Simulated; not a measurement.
# Os2In2O2, PBE +U: a self-consistent calculation at fixed positions

Program: an electronic-structure code (development build), plane waves with its own PAW datasets. The cell is a known structure type with other elements put in, then strained and with its atoms displaced. It was generated, and needn't be a real material.

## Input

Lengths are in Å, energies in eV and positions fractional. Keys for the starting density, mixing and convergence are left out.

```yaml
crystal:
  lattice:
    - [3.523752, -0.022505, 0.002298]
    - [-0.022505, 3.548052, 0.039292]
    - [0.004412, 0.075427, 6.721445]
  atoms:
    - { symbol: Os, position: [0.936738, 0.509726, 0.212725], spin: 2, spin_axis: [0.00066, 0.01122, 0.99994] }
    - { symbol: Os, position: [0.417898, 0.950547, 0.816133], spin: -2, spin_axis: [0.00066, 0.01122, 0.99994] }
    - { symbol: In, position: [0.977951, 0.480923, 0.611444] }
    - { symbol: In, position: [0.516314, 0.016392, 0.352952] }
    - { symbol: O, position: [0.01896, 0.013505, 0.960944] }
    - { symbol: O, position: [0.504651, 0.497966, 0.988107] }
kpoints:
  mp_grid: { grid: [5, 5, 3], shift: [0.5, 0.5, 0.0] }
magnetization:
  noncollinear: true
  spin_orbit: false
scf:
  occupations: { method: fermi_dirac }
hamiltonian:
  pseudopotentials: { kind: paw }
  xc: pbe
  hubbard:
    sites: [{ species: Os, l: d, u_eff: 3.11 }]
    projectors: all-electron-ortho-atomic
basis:
  ecutwfc: 420
```

## Result

- Free energy: -35085.4471 eV per cell, -5847.5745 eV per atom (its zero depends on the PAW datasets)
- Energy extrapolated to zero smearing: -35085.3977 eV per cell
- Valence electrons: 70
- k-points at the start of the run: 75
- Spin: spinor wavefunctions
- Total spin moment of the cell: about (0.0, 0.0, 0.7) μB

Electrons near each atom are the smooth valence density's integral over a sphere (radii in Å: Os 1.40, In 1.40, O 0.95). The spheres may overlap, only waves up to 11 Å⁻¹ are summed, and the values aren't ionic charges. The spin moments are the program's own, under a smooth weight round each atom that overlaps its neighbours', so an atom can show some of a neighbour's spin and they needn't add up to the total.

| Atom | Electrons | Spin moment (x, y, z), μB |
|---|---|---|
| Os 1 | 14.90 | 0.00, 0.01, 1.07 |
| Os 2 | 15.46 | 0.00, -0.01, -0.51 |
| In 3 | 11.72 | 0.00, 0.00, 0.00 |
| In 4 | 11.85 | 0.00, 0.00, 0.01 |
| O 5 | 5.79 | 0.00, 0.00, -0.08 |
| O 6 | 5.64 | 0.00, 0.00, 0.03 |

Eigenvalues of the Hubbard occupation matrices (spin and orbital together):

- Os 1 5d: 0.26 0.43 0.56 0.71 0.73 0.82 0.82 0.85 0.86 0.95
- Os 2 5d: 0.37 0.44 0.49 0.54 0.61 0.71 0.81 0.85 0.86 0.90

Long-wave Fourier components of the smooth valence density, as its integral over the cell times exp(-iG·r), in electrons:

| h k l | d, Å | Re | Im |
|---|---|---|---|
| 0 0 1 | 6.720 | 4.39 | -0.85 |
| 0 1 0 | 3.547 | -0.64 | 1.46 |
| 1 0 0 | 3.523 | 0.57 | 0.54 |
| 0 0 2 | 3.360 | -8.03 | 5.65 |
| 0 1 1 | 3.166 | 0.53 | 9.10 |
| 1 0 1 | 3.123 | 5.30 | -6.81 |
| 1 0 -1 | 3.119 | -10.7 | 1.39 |
| 0 1 -1 | 3.108 | 4.55 | -4.87 |
| 1 -1 0 | 2.516 | -18.9 | -5.26 |
| 1 1 0 | 2.484 | -16.3 | -8.90 |
| 0 1 2 | 2.467 | -2.68 | 19.2 |
| 1 0 2 | 2.433 | 4.71 | -18.4 |
| 1 0 -2 | 2.430 | -3.53 | 17.6 |
| 0 1 -2 | 2.413 | 0.03 | -22.9 |

This state isn't known to be the ground state.
